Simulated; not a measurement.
# Cl8K2Au2, PBE: a self-consistent calculation at fixed positions

Program: an electronic-structure code (development build), plane waves with its own PAW datasets. The cell is a known structure type with other elements put in, at an estimated volume. It was generated, and needn't be a real material.

## Input

Lengths are in Å, energies in eV and positions fractional. Keys for the starting density, mixing and convergence are left out.

```yaml
crystal:
  lattice:
    - [0.0, 5.813286, 0.0]
    - [1.325443, -2.906643, 6.017499]
    - [9.613296, 0.0, 0.0]
  atoms:
    - { symbol: Cl, position: [0.313, 0.0374, 0.1446] }
    - { symbol: Cl, position: [0.7756, 0.9626, 0.3554] }
    - { symbol: Cl, position: [0.687, 0.9626, 0.8554] }
    - { symbol: Cl, position: [0.2244, 0.0374, 0.6446] }
    - { symbol: K, position: [0.7263, 0.5, 0.75] }
    - { symbol: K, position: [0.2737, 0.5, 0.25] }
    - { symbol: Cl, position: [0.1645, 0.371, 0.9306] }
    - { symbol: Cl, position: [0.2935, 0.629, 0.5694] }
    - { symbol: Cl, position: [0.8355, 0.629, 0.0694] }
    - { symbol: Cl, position: [0.7065, 0.371, 0.4306] }
    - { symbol: Au, position: [0.0, 0.0, 0.0] }
    - { symbol: Au, position: [0.5, 0.0, 0.5] }
kpoints:
  mp_grid: { grid: [4, 3, 2], shift: [0.0, 0.5, 0.5] }
magnetization:
  spin_polarized: false
scf:
  occupations: { method: cold, width: 0.0642 }
  lower_state_search: "off"
hamiltonian:
  pseudopotentials: { kind: paw }
  xc: pbe
basis:
  ecutwfc: 420
```

## Result

- Free energy: -38021.0600 eV per cell, -3168.4217 eV per atom (its zero depends on the PAW datasets)
- Energy extrapolated to zero smearing: -38021.0600 eV per cell
- Valence electrons: 112
- k-points at the start of the run: 12
- Spin: not polarised

Electrons near each atom are the smooth valence density's integral over a sphere (radii in Å: Cl 1.28, K 1.40, Au 1.40). The spheres may overlap, only waves up to 11 Å⁻¹ are summed, and the values aren't ionic charges.

| Atom | Electrons |
|---|---|
| Cl 1 | 6.26 |
| Cl 2 | 6.26 |
| Cl 3 | 6.26 |
| Cl 4 | 6.26 |
| K 5 | 7.79 |
| K 6 | 7.79 |
| Cl 7 | 6.28 |
| Cl 8 | 6.28 |
| Cl 9 | 6.28 |
| Cl 10 | 6.28 |
| Au 11 | 18.18 |
| Au 12 | 18.18 |

Long-wave Fourier components of the smooth valence density, as the integral over the cell of the density times exp(-iG·r), in electrons:

| h k l | d, Å | Re | Im |
|---|---|---|---|
| 0 1 0 | 6.018 | 24.9 | 0.00 |
| 1 0 0 | 5.235 | -1.92 | 0.00 |
| 1 -1 0 | 5.235 | 1.92 | 0.00 |
| 1 0 1 | 4.766 | 29.8 | 0.00 |
| 1 -1 -1 | 4.766 | 29.8 | 0.00 |
| 0 0 2 | 4.694 | 25.4 | 0.00 |
| 1 0 -1 | 4.400 | 37.8 | 0.00 |
| 1 -1 1 | 4.400 | 37.8 | 0.00 |
| 0 1 2 | 4.161 | 34.5 | 0.00 |
| 1 0 2 | 3.670 | -13.5 | 0.00 |
| 1 -1 -2 | 3.670 | 13.5 | 0.00 |
| 0 1 -2 | 3.367 | 20.1 | 0.00 |
| 1 0 -2 | 3.343 | 18.8 | 0.00 |
| 1 -1 2 | 3.343 | -18.8 | 0.00 |

This state isn't known to be the ground state.
